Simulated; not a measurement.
# SeEr2C2, PBE: a self-consistent calculation at fixed positions

Program: an electronic-structure code (development build), plane waves with its own PAW datasets. The cell is a known structure type with other elements put in, then strained and with its atoms displaced. It was generated, and needn't be a real material.

## Input

Lengths are in Å, energies in eV and positions fractional. Keys for the starting density, mixing and convergence are left out.

```yaml
crystal:
  lattice:
    - [-0.012413, 3.871022, 0.016441]
    - [3.867302, -0.012413, -0.00712]
    - [1.93887, 1.902922, -6.280085]
  atoms:
    - { symbol: Se, position: [0.978513, 0.04677, 0.98945] }
    - { symbol: Er, position: [0.332918, 0.344739, 0.31669] }
    - { symbol: Er, position: [0.614948, 0.684809, 0.683615] }
    - { symbol: C, position: [0.149307, 0.148135, 0.743648] }
    - { symbol: C, position: [0.8386, 0.885543, 0.269281] }
kpoints:
  mp_grid: { grid: [5, 5, 3], shift: [0.5, 0.5, 0.5] }
magnetization:
  spin_polarized: false
scf:
  occupations: { method: fermi_dirac }
  lower_state_search: "off"
hamiltonian:
  pseudopotentials: { kind: paw }
  xc: pbe
basis:
  ecutwfc: 420
```

## Result

- Free energy: -30139.7380 eV per cell, -6027.9476 eV per atom (its zero depends on the PAW datasets)
- Energy extrapolated to zero smearing: -30139.2081 eV per cell
- Valence electrons: 68
- k-points at the start of the run: 38
- Spin: not polarised

Electrons near each atom are the smooth valence density's integral over a sphere (radii in Å: Se 1.40, Er 1.40, C 1.06). The spheres may overlap, only waves up to 11 Å⁻¹ are summed, and the values aren't ionic charges.

| Atom | Electrons |
|---|---|
| Se 1 | 16.25 |
| Er 2 | 19.95 |
| Er 3 | 19.99 |
| C 4 | 4.22 |
| C 5 | 3.79 |

Long-wave Fourier components of the smooth valence density, as its integral over the cell times exp(-iG·r), in electrons:

| h k l | d, Å | Re | Im |
|---|---|---|---|
| 0 0 1 | 6.285 | -2.24 | 0.97 |
| 1 0 0 | 3.708 | -5.21 | -1.62 |
| 0 1 1 | 3.700 | -4.05 | -1.47 |
| 0 1 0 | 3.692 | -0.20 | -2.52 |
| 1 0 1 | 3.691 | 1.84 | 0.05 |
| 0 0 2 | 3.142 | -14.2 | 1.91 |
| 1 0 -1 | 2.855 | 33.2 | 4.91 |
| 0 1 2 | 2.847 | 34.0 | -3.60 |
| 0 1 -1 | 2.837 | 34.0 | -6.07 |
| 1 0 2 | 2.831 | 34.5 | 7.49 |
| 1 -1 0 | 2.745 | 39.5 | 11.7 |
| 1 1 1 | 2.727 | 41.5 | 0.50 |
| 1 -1 -1 | 2.523 | 2.21 | 1.62 |
| 1 -1 1 | 2.507 | -5.41 | 0.99 |

This state isn't known to be the ground state.
